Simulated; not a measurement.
# Si8Li4Ca4, a composed functional: a self-consistent calculation at fixed positions

Program: an electronic-structure code (development build), plane waves with its own PAW datasets. The cell is strained, with displaced atoms. It was generated, and needn't be a real material.

## Input

Lengths are in Å, energies in eV and positions fractional. Keys for the starting density, mixing and convergence are left out.

```yaml
crystal:
  lattice:
    - [8.125599, 0.009777, -0.01527]
    - [0.004656, 3.85683, -0.002276]
    - [-0.020456, -0.006403, 10.812795]
  atoms:
    - { symbol: Si, position: [0.233821, 0.220494, 0.442039] }
    - { symbol: Si, position: [0.293838, 0.796659, 0.934156] }
    - { symbol: Si, position: [0.714214, 0.197084, 0.060307] }
    - { symbol: Si, position: [0.759322, 0.746093, 0.575699] }
    - { symbol: Li, position: [0.028735, 0.284075, 0.632656] }
    - { symbol: Li, position: [0.489237, 0.75005, 0.1206] }
    - { symbol: Li, position: [0.496181, 0.327437, 0.895294] }
    - { symbol: Li, position: [0.022561, 0.761495, 0.390468] }
    - { symbol: Si, position: [0.627217, 0.297709, 0.69425] }
    - { symbol: Si, position: [0.834897, 0.73019, 0.166518] }
    - { symbol: Si, position: [0.143021, 0.202977, 0.836236] }
    - { symbol: Si, position: [0.320875, 0.761362, 0.351521] }
    - { symbol: Ca, position: [0.139867, 0.239632, 0.139662] }
    - { symbol: Ca, position: [0.38063, 0.734856, 0.648724] }
    - { symbol: Ca, position: [0.619788, 0.277969, 0.369015] }
    - { symbol: Ca, position: [0.866954, 0.746504, 0.847656] }
kpoints:
  mp_grid: { grid: [3, 5, 2], shift: [0.0, 0.0, 0.0] }
magnetization:
  spin_polarized: false
scf:
  occupations: { method: fermi_dirac }
  lower_state_search: "off"
hamiltonian:
  pseudopotentials: { kind: paw }
  xc: { exchange: { slater: 0.17, rpbe: 0.83 }, correlation: pbesol }
basis:
  ecutwfc: 420
```

## Result

- Free energy: -13142.5056 eV per cell, -821.4066 eV per atom (its zero depends on the PAW datasets)
- Energy extrapolated to zero smearing: -13142.4153 eV per cell
- Valence electrons: 84
- k-points at the start of the run: 16
- Spin: not polarised

Electrons near each atom are the smooth valence density's integral over a sphere (radii in Å: Si 1.40, Li 1.40, Ca 1.40). The spheres may overlap, only waves up to 11 Å⁻¹ are summed, and the values aren't ionic charges.

| Atom | Electrons |
|---|---|
| Si 1 | 3.51 |
| Si 2 | 3.31 |
| Si 3 | 3.25 |
| Si 4 | 3.17 |
| Li 5 | 2.74 |
| Li 6 | 2.75 |
| Li 7 | 2.94 |
| Li 8 | 2.77 |
| Si 9 | 3.29 |
| Si 10 | 3.24 |
| Si 11 | 3.33 |
| Si 12 | 3.52 |
| Ca 13 | 8.39 |
| Ca 14 | 8.52 |
| Ca 15 | 8.40 |
| Ca 16 | 8.46 |

Long-wave Fourier components of the smooth valence density, as its integral over the cell times exp(-iG·r), in electrons:

| h k l | d, Å | Re | Im |
|---|---|---|---|
| 0 0 1 | 10.813 | 0.01 | 2.21 |
| 1 0 0 | 8.126 | -2.61 | -1.66 |
| 1 0 -1 | 6.508 | 9.90 | 0.89 |
| 1 0 1 | 6.484 | 7.11 | 0.24 |
| 0 0 2 | 5.406 | -4.13 | 0.50 |
| 1 0 -2 | 4.509 | 6.26 | -1.00 |
| 1 0 2 | 4.493 | -8.88 | -0.66 |
| 2 0 0 | 4.063 | -2.77 | -1.53 |
| 0 1 0 | 3.857 | -1.41 | 0.66 |
| 2 0 -1 | 3.808 | 14.5 | -0.21 |
| 2 0 1 | 3.799 | -16.6 | 3.04 |
| 0 1 -1 | 3.634 | 13.0 | 0.75 |
| 0 1 1 | 3.631 | -9.58 | -1.72 |
| 0 0 3 | 3.604 | -0.28 | -4.62 |

This state isn't known to be the ground state.
